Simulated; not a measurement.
# Cu2LuSi2, PBE: a self-consistent calculation at fixed positions

Program: an electronic-structure code (development build), plane waves with its own PAW datasets. The cell is a known structure type with other elements put in, then strained and with its atoms displaced. It was generated, and needn't be a real material.

## Input

Lengths are in Å, energies in eV and positions fractional. Keys for the starting density, mixing and convergence are left out.

```yaml
crystal:
  lattice:
    - [-0.002765, 4.041935, 0.007873]
    - [4.034766, -0.002765, -0.005597]
    - [2.022503, 2.010437, -4.739014]
  atoms:
    - { symbol: Cu, position: [0.717701, 0.255513, 0.512652] }
    - { symbol: Cu, position: [0.315596, 0.781949, 0.493448] }
    - { symbol: Lu, position: [0.022525, 0.96966, 0.968438] }
    - { symbol: Si, position: [0.372581, 0.339612, 0.258166] }
    - { symbol: Si, position: [0.597779, 0.586364, 0.77953] }
kpoints:
  mp_grid: { grid: [5, 5, 4], shift: [0.0, 0.0, 0.0] }
magnetization:
  spin_polarized: false
scf:
  occupations: { method: tetrahedron }
  lower_state_search: "off"
hamiltonian:
  pseudopotentials: { kind: paw }
  xc: pbe
basis:
  ecutwfc: 420
```

## Result

- Free energy: -29256.2298 eV per cell, -5851.2460 eV per atom (its zero depends on the PAW datasets)
- Valence electrons: 71
- k-points at the start of the run: 51
- Spin: not polarised

Electrons near each atom are the smooth valence density's integral over a sphere (radii in Å: Cu 1.40, Lu 1.40, Si 1.40). The spheres may overlap, only waves up to 11 Å⁻¹ are summed, and the values aren't ionic charges.

| Atom | Electrons |
|---|---|
| Cu 1 | 19.01 |
| Cu 2 | 19.08 |
| Lu 3 | 22.87 |
| Si 4 | 3.87 |
| Si 5 | 3.81 |

Long-wave Fourier components of the smooth valence density, as its integral over the cell times exp(-iG·r), in electrons:

| h k l | d, Å | Re | Im |
|---|---|---|---|
| 0 0 1 | 4.740 | -12.8 | 4.76 |
| 1 0 0 | 3.723 | 6.69 | -1.96 |
| 0 1 1 | 3.716 | 14.3 | 7.08 |
| 1 0 1 | 3.713 | 24.3 | 0.19 |
| 0 1 0 | 3.709 | 18.9 | 2.74 |
| 1 -1 0 | 2.857 | -10.2 | -6.10 |
| 1 1 1 | 2.854 | -8.17 | 11.0 |
| 1 0 -1 | 2.494 | 24.4 | -5.74 |
| 0 1 2 | 2.491 | 12.3 | 8.58 |
| 1 0 2 | 2.485 | 10.5 | 4.44 |
| 0 1 -1 | 2.485 | 12.0 | 0.51 |
| 1 -1 -1 | 2.452 | 38.1 | -6.72 |
| 1 1 0 | 2.446 | 38.5 | -4.59 |
| 1 1 2 | 2.444 | 37.8 | -0.07 |

This state isn't known to be the ground state.
